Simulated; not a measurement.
# SbO6EuBa2, r2SCAN: a self-consistent calculation at fixed positions

Program: an electronic-structure code (development build), plane waves with its own PAW datasets. The cell is strained, with displaced atoms. It was generated, and needn't be a real material.

## Input

Lengths are in Å, energies in eV and positions fractional. Keys for the starting density, mixing and convergence are left out.

```yaml
crystal:
  lattice:
    - [0.005991, 4.105191, 4.189729]
    - [4.128562, 0.003616, 4.192104]
    - [4.093418, 4.072422, 0.038761]
  atoms:
    - { symbol: Sb, position: [0.073917, 0.912984, 0.020665] }
    - { symbol: O, position: [0.848079, 0.189154, 0.208361] }
    - { symbol: O, position: [0.248127, 0.769703, 0.251918] }
    - { symbol: O, position: [0.222384, 0.758952, 0.761862] }
    - { symbol: O, position: [0.728551, 0.198297, 0.791242] }
    - { symbol: O, position: [0.18868, 0.214523, 0.776248] }
    - { symbol: O, position: [0.785761, 0.779306, 0.222072] }
    - { symbol: Eu, position: [0.517453, 0.530599, 0.484277] }
    - { symbol: Ba, position: [0.283407, 0.212327, 0.263127] }
    - { symbol: Ba, position: [0.794394, 0.696469, 0.759429] }
kpoints:
  mp_grid: { grid: [4, 4, 4], shift: [0.0, 0.5, 0.5] }
magnetization:
  spin_polarized: false
scf:
  occupations: { method: fermi_dirac }
  lower_state_search: standard
hamiltonian:
  pseudopotentials: { kind: paw }
  xc: r2scan
basis:
  ecutwfc: 500
```

## Result

- Free energy: -30619.0252 eV per cell, -3061.9025 eV per atom (its zero depends on the PAW datasets)
- Energy extrapolated to zero smearing: -30619.0232 eV per cell
- Valence electrons: 88
- k-points at the start of the run: 32
- Spin: not polarised

Electrons near each atom are the smooth valence density's integral over a sphere (radii in Å: Sb 1.40, O 0.95, Eu 1.40, Ba 1.40). The spheres may overlap, only waves up to 11 Å⁻¹ are summed, and the values aren't ionic charges.

| Atom | Electrons |
|---|---|
| Sb 1 | 15.56 |
| O 2 | 5.79 |
| O 3 | 6.05 |
| O 4 | 5.98 |
| O 5 | 5.69 |
| O 6 | 5.85 |
| O 7 | 5.91 |
| Eu 8 | 15.21 |
| Ba 9 | 7.42 |
| Ba 10 | 7.41 |

Long-wave Fourier components of the smooth valence density, as its integral over the cell times exp(-iG·r), in electrons:

| h k l | d, Å | Re | Im |
|---|---|---|---|
| 1 1 1 | 4.777 | 0.78 | 2.35 |
| 0 1 0 | 4.772 | 3.56 | 8.59 |
| 1 0 0 | 4.769 | 4.52 | -4.31 |
| 0 0 1 | 4.718 | 3.31 | -2.67 |
| 1 1 0 | 4.171 | 22.7 | -2.97 |
| 0 1 1 | 4.108 | 22.9 | -1.73 |
| 1 0 1 | 4.087 | 20.8 | -2.56 |
| 1 2 1 | 2.942 | 14.5 | 0.50 |
| 2 1 1 | 2.932 | 15.1 | -12.8 |
| 1 0 -1 | 2.912 | 17.0 | -2.25 |
| 1 -1 0 | 2.908 | 12.6 | -6.19 |
| 0 1 -1 | 2.906 | 13.9 | 3.41 |
| 1 1 2 | 2.887 | 14.9 | -2.38 |
| 2 2 1 | 2.518 | -10.5 | 2.22 |

This state isn't known to be the ground state.
